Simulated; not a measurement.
# Rb2InBr6, PBE: a self-consistent calculation at fixed positions

Program: an electronic-structure code (development build), plane waves with its own PAW datasets. The cell is a known structure type with other elements put in, then strained and with its atoms displaced. It was generated, and needn't be a real material.

## Input

Lengths are in Å, energies in eV and positions fractional. Keys for the starting density, mixing and convergence are left out.

```yaml
crystal:
  lattice:
    - [0.129077, 5.306237, 5.355712]
    - [5.492097, -0.014252, 5.499041]
    - [5.401573, 5.359042, 0.076273]
  atoms:
    - { symbol: Rb, position: [0.259769, 0.256517, 0.238394] }
    - { symbol: Rb, position: [0.762602, 0.750095, 0.731538] }
    - { symbol: In, position: [0.99965, 0.004864, 0.99333] }
    - { symbol: Br, position: [0.754762, 0.231164, 0.253838] }
    - { symbol: Br, position: [0.237236, 0.770758, 0.245908] }
    - { symbol: Br, position: [0.24335, 0.727758, 0.774664] }
    - { symbol: Br, position: [0.787878, 0.234564, 0.740437] }
    - { symbol: Br, position: [0.242177, 0.236085, 0.751512] }
    - { symbol: Br, position: [0.76453, 0.746908, 0.240353] }
kpoints:
  mp_grid: { grid: [3, 3, 3], shift: [0.0, 0.5, 0.5] }
magnetization:
  spin_polarized: false
scf:
  occupations: { method: fermi_dirac, width: 0.0151 }
  lower_state_search: "off"
hamiltonian:
  pseudopotentials: { kind: paw }
  xc: pbe
basis:
  ecutwfc: 420
```

## Result

- Free energy: -28841.3210 eV per cell, -3204.5912 eV per atom (its zero depends on the PAW datasets)
- Energy extrapolated to zero smearing: -28841.3120 eV per cell
- Valence electrons: 73
- k-points at the start of the run: 14
- Spin: not polarised

Electrons near each atom are the smooth valence density's integral over a sphere (radii in Å: Rb 1.40, In 1.40, Br 1.40). The spheres may overlap, only waves up to 11 Å⁻¹ are summed, and the values aren't ionic charges.

| Atom | Electrons |
|---|---|
| Rb 1 | 7.43 |
| Rb 2 | 7.43 |
| In 3 | 11.53 |
| Br 4 | 6.06 |
| Br 5 | 6.04 |
| Br 6 | 6.04 |
| Br 7 | 6.10 |
| Br 8 | 6.07 |
| Br 9 | 6.03 |

Long-wave Fourier components of the smooth valence density, as its integral over the cell times exp(-iG·r), in electrons:

| h k l | d, Å | Re | Im |
|---|---|---|---|
| 0 1 0 | 6.295 | 12.4 | -0.34 |
| 1 1 1 | 6.273 | 12.9 | 0.18 |
| 0 0 1 | 6.157 | 11.6 | 0.36 |
| 1 0 0 | 6.076 | 14.1 | -0.15 |
| 1 1 0 | 5.386 | 7.84 | 1.01 |
| 0 1 1 | 5.379 | 7.76 | -0.17 |
| 1 0 1 | 5.339 | 7.91 | -0.33 |
| 1 2 1 | 3.886 | 11.7 | -3.30 |
| 0 1 -1 | 3.816 | 11.2 | 0.12 |
| 1 1 2 | 3.804 | 11.3 | 2.65 |
| 1 -1 0 | 3.775 | 11.7 | 0.66 |
| 2 1 1 | 3.768 | 11.6 | 0.59 |
| 1 0 -1 | 3.730 | 11.0 | -3.41 |
| 1 2 0 | 3.291 | 7.49 | -0.73 |

This state isn't known to be the ground state.
